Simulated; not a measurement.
# BSi2Ni6, r2SCAN: a self-consistent calculation at fixed positions

Program: an electronic-structure code (development build), plane waves with its own PAW datasets. The cell is strained, with displaced atoms. It was generated, and needn't be a real material.

## Input

Lengths are in Å, energies in eV and positions fractional. Keys for the starting density, mixing and convergence are left out.

```yaml
crystal:
  lattice:
    - [6.210557, 0.017018, 0.024079]
    - [-3.090541, 5.406459, -0.077954]
    - [0.011419, -0.036092, 2.979813]
  atoms:
    - { symbol: B, position: [0.972438, 0.983445, 0.572037] }
    - { symbol: Si, position: [0.295081, 0.636421, 0.962884] }
    - { symbol: Si, position: [0.643883, 0.335163, 0.001939] }
    - { symbol: Ni, position: [0.618628, 0.975419, 0.522014] }
    - { symbol: Ni, position: [0.413197, 0.387631, 0.559644] }
    - { symbol: Ni, position: [0.977415, 0.606744, 0.464949] }
    - { symbol: Ni, position: [0.242424, 0.9956, 0.087321] }
    - { symbol: Ni, position: [0.750903, 0.763883, 0.012191] }
    - { symbol: Ni, position: [0.00089, 0.26829, 0.959036] }
kpoints:
  mp_grid: { grid: [4, 4, 6], shift: [0.5, 0.5, 0.0] }
magnetization:
  spin_polarized: false
scf:
  occupations: { method: fermi_dirac }
  lower_state_search: "off"
hamiltonian:
  pseudopotentials: { kind: paw }
  xc: r2scan
basis:
  ecutwfc: 500
```

## Result

- Free energy: -36508.8320 eV per cell, -4056.5369 eV per atom (its zero depends on the PAW datasets)
- Energy extrapolated to zero smearing: -36508.7498 eV per cell
- Valence electrons: 119
- k-points at the start of the run: 48
- Spin: not polarised

Electrons near each atom are the smooth valence density's integral over a sphere (radii in Å: B 1.15, Si 1.40, Ni 1.38). The spheres may overlap, only waves up to 11 Å⁻¹ are summed, and the values aren't ionic charges.

| Atom | Electrons |
|---|---|
| B 1 | 2.95 |
| Si 2 | 3.82 |
| Si 3 | 3.94 |
| Ni 4 | 17.80 |
| Ni 5 | 18.08 |
| Ni 6 | 17.98 |
| Ni 7 | 17.87 |
| Ni 8 | 18.22 |
| Ni 9 | 18.06 |

Long-wave Fourier components of the smooth valence density, as its integral over the cell times exp(-iG·r), in electrons:

| h k l | d, Å | Re | Im |
|---|---|---|---|
| 0 1 0 | 5.414 | 5.99 | 2.52 |
| 1 0 0 | 5.400 | 7.31 | 4.79 |
| 1 -1 0 | 5.374 | 9.48 | -0.54 |
| 1 1 0 | 3.128 | -30.1 | 2.66 |
| 1 -2 0 | 3.113 | -22.2 | 5.82 |
| 2 -1 0 | 3.105 | -34.7 | -2.56 |
| 0 0 1 | 2.979 | -0.22 | 0.13 |
| 0 2 0 | 2.707 | 5.56 | 10.3 |
| 2 0 0 | 2.700 | 6.84 | 1.00 |
| 2 -2 0 | 2.687 | -3.92 | -5.06 |
| 0 1 -1 | 2.637 | 6.38 | 4.92 |
| 1 -1 1 | 2.627 | 2.01 | 7.72 |
| 1 0 -1 | 2.614 | 22.4 | 2.04 |
| 1 0 1 | 2.603 | 14.5 | -7.38 |

This state isn't known to be the ground state.
